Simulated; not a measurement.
# P2Hg3K3, r2SCAN with spin-orbit coupling: a self-consistent calculation at fixed positions

Program: an electronic-structure code (development build), plane waves with its own PAW datasets. The cell is a known structure type with other elements put in, at an estimated volume. It was generated, and needn't be a real material.

## Input

Lengths are in Å, energies in eV and positions fractional. Keys for the starting density, mixing and convergence are left out.

```yaml
crystal:
  lattice:
    - [3.020651, 5.231916, 0.0]
    - [-3.020651, 5.231916, 0.0]
    - [0.0, -3.487944, 7.016497]
  atoms:
    - { symbol: P, position: [0.7434, 0.7434, 0.2302] }
    - { symbol: P, position: [0.2566, 0.2566, 0.7698] }
    - { symbol: Hg, position: [0.5, 0.5, 0.0] }
    - { symbol: Hg, position: [0.0, 0.5, 0.0] }
    - { symbol: Hg, position: [0.5, 0.0, 0.0] }
    - { symbol: K, position: [0.5, 0.5, 0.5] }
    - { symbol: K, position: [0.0925, 0.0925, 0.2775] }
    - { symbol: K, position: [0.9075, 0.9075, 0.7225] }
kpoints:
  mp_grid: { grid: [4, 4, 3], shift: [0.5, 0.5, 0.0] }
magnetization:
  noncollinear: true
  spin_orbit: true
scf:
  occupations: { method: fermi_dirac }
hamiltonian:
  pseudopotentials: { kind: paw_fr }
  xc: r2scan
basis:
  ecutwfc: 500
```

## Result

- Free energy: -47552.9075 eV per cell, -5944.1134 eV per atom (its zero depends on the PAW datasets)
- Energy extrapolated to zero smearing: -47552.8475 eV per cell
- Valence electrons: 97
- k-points at the start of the run: 16
- Spin: spinor wavefunctions, with every site's spin moment under 0.01 μB

Electrons near each atom are the smooth valence density's integral over a sphere (radii in Å: P 1.39, Hg 1.40, K 1.40). The spheres may overlap, only waves up to 11 Å⁻¹ are summed, and the values aren't ionic charges.

| Atom | Electrons |
|---|---|
| P 1 | 4.75 |
| P 2 | 4.75 |
| Hg 3 | 18.86 |
| Hg 4 | 18.85 |
| Hg 5 | 18.85 |
| K 6 | 7.81 |
| K 7 | 7.85 |
| K 8 | 7.85 |

Long-wave Fourier components of the smooth valence density, as its integral over the cell times exp(-iG·r), in electrons:

| h k l | d, Å | Re | Im |
|---|---|---|---|
| 0 0 1 | 7.016 | 45.3 | 0.00 |
| 1 1 -1 | 5.077 | -12.3 | 0.00 |
| 0 1 0 | 5.077 | -12.3 | 0.00 |
| 1 0 0 | 5.077 | -12.3 | 0.00 |
| 1 1 0 | 4.685 | -10.7 | 0.00 |
| 0 1 -1 | 4.685 | -10.8 | 0.00 |
| 1 0 -1 | 4.685 | -10.8 | 0.00 |
| 0 1 1 | 3.710 | -11.6 | 0.00 |
| 1 1 -2 | 3.710 | -11.7 | 0.00 |
| 1 0 1 | 3.710 | -11.6 | 0.00 |
| 0 0 2 | 3.508 | 32.1 | 0.00 |
| 0 1 -2 | 3.280 | -29.8 | 0.00 |
| 1 1 1 | 3.280 | -29.8 | 0.00 |
| 1 0 -2 | 3.280 | -29.8 | 0.00 |

This state isn't known to be the ground state.
